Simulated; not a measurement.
# Na4Hg4, PBE: a self-consistent calculation at fixed positions

Program: an electronic-structure code (development build), plane waves with its own PAW datasets. The cell matches entry 2310235 of the Crystallography Open Database, at 1.021 times its volume per atom.

## Input

Lengths are in Å, energies in eV and positions fractional. Keys for the starting density, mixing and convergence are left out.

```yaml
crystal:
  lattice:
    - [3.619772, 5.432176, 0.0]
    - [3.619772, -5.432176, 0.0]
    - [0.0, 0.0, -5.245901]
  atoms:
    - { symbol: Na, position: [0.368, 0.632, 0.75] }
    - { symbol: Na, position: [0.632, 0.368, 0.25] }
    - { symbol: Hg, position: [0.3, 0.124, 0.75] }
    - { symbol: Hg, position: [0.7, 0.876, 0.25] }
    - { symbol: Hg, position: [0.124, 0.3, 0.25] }
    - { symbol: Hg, position: [0.876, 0.7, 0.75] }
    - { symbol: Na, position: [0.814, 0.186, 0.75] }
    - { symbol: Na, position: [0.186, 0.814, 0.25] }
kpoints:
  mp_grid: { grid: [3, 3, 4], shift: [0.0, 0.0, 0.5] }
magnetization:
  spin_polarized: false
scf:
  occupations: { method: fermi_dirac }
  lower_state_search: "off"
hamiltonian:
  pseudopotentials: { kind: paw }
  xc: pbe
basis:
  ecutwfc: 420
```

## Result

- Free energy: -61201.5924 eV per cell, -7650.1990 eV per atom (its zero depends on the PAW datasets)
- Energy extrapolated to zero smearing: -61201.5577 eV per cell
- Valence electrons: 116
- k-points at the start of the run: 8
- Spin: not polarised

Electrons near each atom are the smooth valence density's integral over a sphere (radii in Å: Na 1.40, Hg 1.40). The spheres may overlap, only waves up to 11 Å⁻¹ are summed, and the values aren't ionic charges.

| Atom | Electrons |
|---|---|
| Na 1 | 8.26 |
| Na 2 | 8.26 |
| Hg 3 | 18.55 |
| Hg 4 | 18.55 |
| Hg 5 | 18.55 |
| Hg 6 | 18.55 |
| Na 7 | 8.28 |
| Na 8 | 8.28 |

Long-wave Fourier components of the smooth valence density, as its integral over the cell times exp(-iG·r), in electrons:

| h k l | d, Å | Re | Im |
|---|---|---|---|
| 0 1 0 | 6.024 | 9.58 | 0.00 |
| 1 0 0 | 6.024 | 9.58 | 0.00 |
| 1 -1 0 | 5.432 | 18.3 | 0.00 |
| 0 1 1 | 3.956 | -4.80 | 0.00 |
| 0 1 -1 | 3.956 | 4.80 | 0.00 |
| 1 0 1 | 3.956 | 4.80 | 0.00 |
| 1 0 -1 | 3.956 | -4.80 | 0.00 |
| 1 -1 1 | 3.773 | 27.8 | 0.00 |
| 1 -1 -1 | 3.773 | -27.8 | 0.00 |
| 1 1 0 | 3.620 | -22.5 | 0.00 |
| 1 -2 0 | 3.239 | -3.10 | 0.00 |
| 2 -1 0 | 3.239 | -3.10 | 0.00 |
| 0 2 0 | 3.012 | -30.3 | 0.00 |
| 2 0 0 | 3.012 | -30.3 | 0.00 |

This state isn't known to be the ground state.
